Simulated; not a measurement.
# Cl2B2N2H9, a composed functional: a self-consistent calculation at fixed positions

Program: an electronic-structure code (development build), plane waves with its own PAW datasets. The cell is a crystal's, with a point defect. It was generated, and needn't be a real material.

## Input

Lengths are in Å, energies in eV and positions fractional. Keys for the starting density, mixing and convergence are left out.

```yaml
crystal:
  lattice:
    - [3.239675, 2.884494, 0.16551]
    - [3.306657, -2.960296, 0.136312]
    - [-0.373349, -0.040872, -8.177486]
  atoms:
    - { symbol: Cl, position: [0.676865, 0.345407, 0.168269] }
    - { symbol: Cl, position: [0.330094, 0.653899, 0.657076] }
    - { symbol: B, position: [0.847286, 0.139718, 0.967998] }
    - { symbol: B, position: [0.137623, 0.8737, 0.475537] }
    - { symbol: "N", position: [0.106659, 0.913244, 0.057626] }
    - { symbol: "N", position: [0.877001, 0.103388, 0.558167] }
    - { symbol: H, position: [0.984186, 0.329263, 0.897577] }
    - { symbol: H, position: [0.039417, 0.680711, 0.411766] }
    - { symbol: H, position: [0.712767, 0.02216, 0.904055] }
    - { symbol: H, position: [0.305541, 0.972474, 0.403471] }
    - { symbol: H, position: [0.20572, 0.783213, 0.940543] }
    - { symbol: H, position: [0.775033, 0.224343, 0.452012] }
    - { symbol: H, position: [0.022403, 0.756032, 0.106217] }
    - { symbol: H, position: [0.973524, 0.270735, 0.621881] }
    - { symbol: H, position: [0.741776, 0.012055, 0.618277] }
kpoints:
  mp_grid: { grid: [4, 4, 3], shift: [0.5, 0.5, 0.0] }
magnetization:
  spin_polarized: false
scf:
  occupations: { method: fermi_dirac }
  lower_state_search: "off"
hamiltonian:
  pseudopotentials: { kind: paw }
  xc: { exchange: { rpbe: 0.31, b88: 0.69 }, correlation: lyp }
basis:
  ecutwfc: 420
```

## Result

- Free energy: -3397.8534 eV per cell, -226.5236 eV per atom (its zero depends on the PAW datasets)
- Energy extrapolated to zero smearing: -3397.7799 eV per cell
- Valence electrons: 39
- k-points at the start of the run: 24
- Spin: not polarised

Electrons near each atom are the smooth valence density's integral over a sphere (radii in Å: Cl 1.28, B 1.15, N 1.02, H 0.66). The spheres may overlap, only waves up to 11 Å⁻¹ are summed, and the values aren't ionic charges.

| Atom | Electrons |
|---|---|
| Cl 1 | 6.20 |
| Cl 2 | 6.30 |
| B 3 | 3.72 |
| B 4 | 3.82 |
| N 5 | 5.18 |
| N 6 | 5.65 |
| H 7 | 0.74 |
| H 8 | 0.91 |
| H 9 | 1.03 |
| H 10 | 0.87 |
| H 11 | 0.73 |
| H 12 | 0.83 |
| H 13 | 1.11 |
| H 14 | 1.00 |
| H 15 | 1.12 |

Long-wave Fourier components of the smooth valence density, as its integral over the cell times exp(-iG·r), in electrons:

| h k l | d, Å | Re | Im |
|---|---|---|---|
| 0 0 1 | 8.151 | -1.02 | 0.63 |
| 0 1 0 | 4.405 | 5.74 | -0.40 |
| 1 0 0 | 4.302 | 6.85 | 1.05 |
| 0 0 2 | 4.076 | 7.77 | -10.7 |
| 0 1 -1 | 3.965 | 2.89 | -2.05 |
| 1 0 -1 | 3.918 | -2.84 | 1.90 |
| 0 1 1 | 3.792 | -2.96 | -1.22 |
| 1 0 1 | 3.701 | 3.58 | 1.77 |
| 1 1 0 | 3.262 | 18.6 | 0.55 |
| 1 1 -1 | 3.129 | 0.47 | -0.54 |
| 0 1 -2 | 3.074 | 8.48 | -0.65 |
| 1 0 -2 | 3.066 | 7.07 | -0.41 |
| 1 1 1 | 2.937 | -1.03 | -0.54 |
| 1 -1 0 | 2.922 | -4.77 | 0.72 |

This state isn't known to be the ground state.
